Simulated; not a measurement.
# K4OBr2, r2SCAN: a self-consistent calculation at fixed positions

Program: an electronic-structure code (development build), plane waves with its own PAW datasets. The cell matches entry 9007797 of the Crystallography Open Database, at 1.017 times its volume per atom.

## Input

Lengths are in Å, energies in eV and positions fractional. Keys for the starting density, mixing and convergence are left out.

```yaml
crystal:
  lattice:
    - [-2.5868213, 2.5868213, 8.30950352]
    - [2.5868213, -2.5868213, 8.30950352]
    - [2.5868213, 2.5868213, -8.30950352]
  atoms:
    - { symbol: K, position: [0.5, 0.0, 0.5] }
    - { symbol: K, position: [0.0, 0.5, 0.5] }
    - { symbol: K, position: [0.1553, 0.1553, 0.0] }
    - { symbol: K, position: [0.8447, 0.8447, 0.0] }
    - { symbol: O, position: [0.0, 0.0, 0.0] }
    - { symbol: Br, position: [0.3539, 0.3539, 0.0] }
    - { symbol: Br, position: [0.6461, 0.6461, 0.0] }
kpoints:
  mp_grid: { grid: [4, 4, 5], shift: [0.0, 0.0, 0.0] }
magnetization:
  spin_polarized: false
scf:
  occupations: { method: fermi_dirac, width: 0.035 }
  lower_state_search: "off"
hamiltonian:
  pseudopotentials: { kind: paw }
  xc: r2scan
basis:
  ecutwfc: 500
```

## Result

- Free energy: -12333.1266 eV per cell, -1761.8752 eV per atom (its zero depends on the PAW datasets)
- Energy extrapolated to zero smearing: -12333.1266 eV per cell
- Valence electrons: 56
- k-points at the start of the run: 27
- Spin: not polarised

Electrons near each atom are the smooth valence density's integral over a sphere (radii in Å: K 1.40, O 0.95, Br 1.40). The spheres may overlap, only waves up to 11 Å⁻¹ are summed, and the values aren't ionic charges.

| Atom | Electrons |
|---|---|
| K 1 | 7.89 |
| K 2 | 7.89 |
| K 3 | 7.84 |
| K 4 | 7.84 |
| O 5 | 5.60 |
| Br 6 | 6.10 |
| Br 7 | 6.10 |

Long-wave Fourier components of the smooth valence density, as its integral over the cell times exp(-iG·r), in electrons:

| h k l | d, Å | Re | Im |
|---|---|---|---|
| 1 1 -1 | 8.309 | 13.0 | 0.00 |
| 0 1 0 | 4.940 | 7.33 | 0.00 |
| 0 1 -1 | 4.940 | 7.33 | 0.00 |
| 1 0 0 | 4.940 | 7.33 | 0.00 |
| 1 0 -1 | 4.940 | 7.33 | 0.00 |
| 2 2 -2 | 4.155 | 1.42 | 0.00 |
| 1 2 -2 | 3.781 | 1.32 | 0.00 |
| 1 2 -1 | 3.781 | 1.32 | 0.00 |
| 2 1 -2 | 3.781 | 1.32 | 0.00 |
| 2 1 -1 | 3.781 | 1.32 | 0.00 |
| 0 0 1 | 3.658 | 13.3 | 0.00 |
| 1 -1 0 | 3.658 | 13.3 | 0.00 |
| 0 2 -1 | 3.348 | -12.1 | 0.00 |
| 1 1 0 | 3.348 | -12.1 | 0.00 |

This state isn't known to be the ground state.
